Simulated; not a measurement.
# YRh, r2SCAN: a self-consistent calculation at fixed positions

Program: an electronic-structure code (development build), plane waves with its own PAW datasets. The cell is a known structure type with other elements put in, then strained and with its atoms displaced. It was generated, and needn't be a real material.

## Input

Lengths are in Å, energies in eV and positions fractional. Keys for the starting density, mixing and convergence are left out.

```yaml
crystal:
  lattice:
    - [3.303526, -0.020158, 0.002077]
    - [-0.020158, 3.28504, 0.020167]
    - [0.002077, 0.020167, 3.372705]
  atoms:
    - { symbol: "Y", position: [0.513496, 0.511863, 0.488218] }
    - { symbol: Rh, position: [0.022285, 0.994504, 0.995205] }
kpoints:
  mp_grid: { grid: [5, 6, 5], shift: [0.0, 0.0, 0.0] }
magnetization:
  spin_polarized: false
scf:
  occupations: { method: fermi_dirac }
  lower_state_search: "off"
hamiltonian:
  pseudopotentials: { kind: paw }
  xc: r2scan
basis:
  ecutwfc: 500
```

## Result

- Free energy: -10276.7100 eV per cell, -5138.3550 eV per atom (its zero depends on the PAW datasets)
- Energy extrapolated to zero smearing: -10276.6986 eV per cell
- Valence electrons: 28
- k-points at the start of the run: 76
- Spin: not polarised

Electrons near each atom are the smooth valence density's integral over a sphere (radii in Å: Y 1.40, Rh 1.40). The spheres may overlap, only waves up to 11 Å⁻¹ are summed, and the values aren't ionic charges.

| Atom | Electrons |
|---|---|
| Y 1 | 9.11 |
| Rh 2 | 16.42 |

Long-wave Fourier components of the smooth valence density, as its integral over the cell times exp(-iG·r), in electrons:

| h k l | d, Å | Re | Im |
|---|---|---|---|
| 0 0 1 | 3.373 | 5.85 | -0.09 |
| 1 0 0 | 3.303 | 5.68 | -1.13 |
| 0 1 0 | 3.285 | 5.78 | 0.84 |
| 0 1 1 | 2.368 | 12.2 | 0.54 |
| 1 0 1 | 2.361 | 12.1 | -0.96 |
| 1 0 -1 | 2.358 | 12.0 | -2.01 |
| 1 -1 0 | 2.344 | 11.9 | -1.49 |
| 0 1 -1 | 2.339 | 12.0 | -0.51 |
| 1 1 0 | 2.315 | 11.8 | -1.44 |
| 1 -1 -1 | 1.931 | 3.44 | -1.04 |
| 1 -1 1 | 1.918 | 3.46 | -1.05 |
| 1 1 1 | 1.917 | 3.51 | -0.24 |
| 1 1 -1 | 1.900 | 3.49 | -0.22 |
| 0 0 2 | 1.686 | 6.68 | 0.56 |

This state isn't known to be the ground state.
